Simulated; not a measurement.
# VRb3O8C, PBE: a self-consistent calculation at fixed positions

Program: an electronic-structure code (development build), plane waves with its own PAW datasets. The cell is a slab in vacuum. It was generated, and needn't be a real material.

## Input

Lengths are in Å, energies in eV and positions fractional. Keys for the starting density, mixing and convergence are left out.

```yaml
crystal:
  lattice:
    - [6.676924, 0.0, 0.0]
    - [2.271297, -5.336401, 0.0]
    - [0.0, 0.0, 22.02050595]
  atoms:
    - { symbol: V, position: [0.245765, 0.772734, 0.61169746] }
    - { symbol: Rb, position: [0.870061, 0.528455, 0.49682268] }
    - { symbol: Rb, position: [0.640526, 0.074645, 0.58694539] }
    - { symbol: Rb, position: [0.293744, 0.824857, 0.427949] }
    - { symbol: O, position: [0.162493, 0.096725, 0.57667858] }
    - { symbol: O, position: [0.608859, 0.35108, 0.39581696] }
    - { symbol: O, position: [0.645788, 0.936512, 0.39542797] }
    - { symbol: O, position: [0.837804, 0.045782, 0.47218061] }
    - { symbol: O, position: [0.339105, 0.569323, 0.53507928] }
    - { symbol: O, position: [0.97901, 0.688854, 0.61399615] }
    - { symbol: O, position: [0.496527, 0.674446, 0.55577899] }
    - { symbol: O, position: [0.224182, 0.320519, 0.38600385] }
    - { symbol: C, position: [0.710581, 0.117718, 0.424039] }
  symmetry: { detect: false, time_reversal: true }
kpoints:
  mp_grid: { grid: [3, 4, 1], shift: [0.0, 0.5, 0.0] }
magnetization:
  spin_polarized: true
scf:
  occupations: { method: methfessel_paxton, width: 0.0155 }
  lower_state_search: "off"
hamiltonian:
  pseudopotentials: { kind: paw }
  xc: pbe
efield:
  axis: 3
  dipole_correction: true
  amplitude: 0.215
basis:
  ecutwfc: 420
```

## Result

- Free energy: -17496.7355 eV per cell, -1345.9027 eV per atom (its zero depends on the PAW datasets)
- Energy extrapolated to zero smearing: -17496.7357 eV per cell
- Valence electrons: 92
- k-points at the start of the run: 6
- Spin: collinear
- Total spin moment of the cell: about 2.0 μB

Electrons near each atom are the smooth valence density's integral over a sphere (radii in Å: V 1.40, Rb 1.40, O 0.95, C 1.06). The spheres may overlap, only waves up to 11 Å⁻¹ are summed, and the values aren't ionic charges. The spin moments are the program's own, from other spheres that don't overlap.

| Atom | Electrons | Spin moment, μB |
|---|---|---|
| V 1 | 12.42 | -0.52 |
| Rb 2 | 7.48 | 0.00 |
| Rb 3 | 7.48 | 0.00 |
| Rb 4 | 7.47 | 0.01 |
| O 5 | 5.44 | 0.12 |
| O 6 | 5.64 | 0.22 |
| O 7 | 5.60 | 0.30 |
| O 8 | 5.84 | 0.04 |
| O 9 | 5.58 | 0.04 |
| O 10 | 5.45 | 0.13 |
| O 11 | 5.65 | 0.03 |
| O 12 | 5.15 | 1.51 |
| C 13 | 4.99 | -0.01 |

Long-wave Fourier components of the smooth valence density, as its integral over the cell times exp(-iG·r), in electrons:

| h k l | d, Å | Re | Im |
|---|---|---|---|
| 0 0 1 | 22.020 | -78.7 | 4.65 |
| 0 0 2 | 11.010 | 44.9 | -7.37 |
| 0 0 3 | 7.340 | -5.59 | 7.35 |
| 1 0 0 | 6.144 | -5.71 | -5.69 |
| 1 0 1 | 5.918 | 12.7 | 8.91 |
| 1 0 -1 | 5.918 | -2.98 | -1.94 |
| 0 0 4 | 5.505 | -23.7 | -5.21 |
| 1 0 2 | 5.365 | -15.1 | -5.38 |
| 1 0 -2 | 5.365 | 10.3 | 9.29 |
| 0 1 0 | 5.336 | 5.97 | 13.0 |
| 0 1 1 | 5.186 | -17.2 | -10.8 |
| 0 1 -1 | 5.186 | 8.05 | -11.1 |
| 1 1 0 | 5.149 | 13.4 | 6.29 |
| 1 1 1 | 5.014 | -10.9 | 1.50 |

This state isn't known to be the ground state.
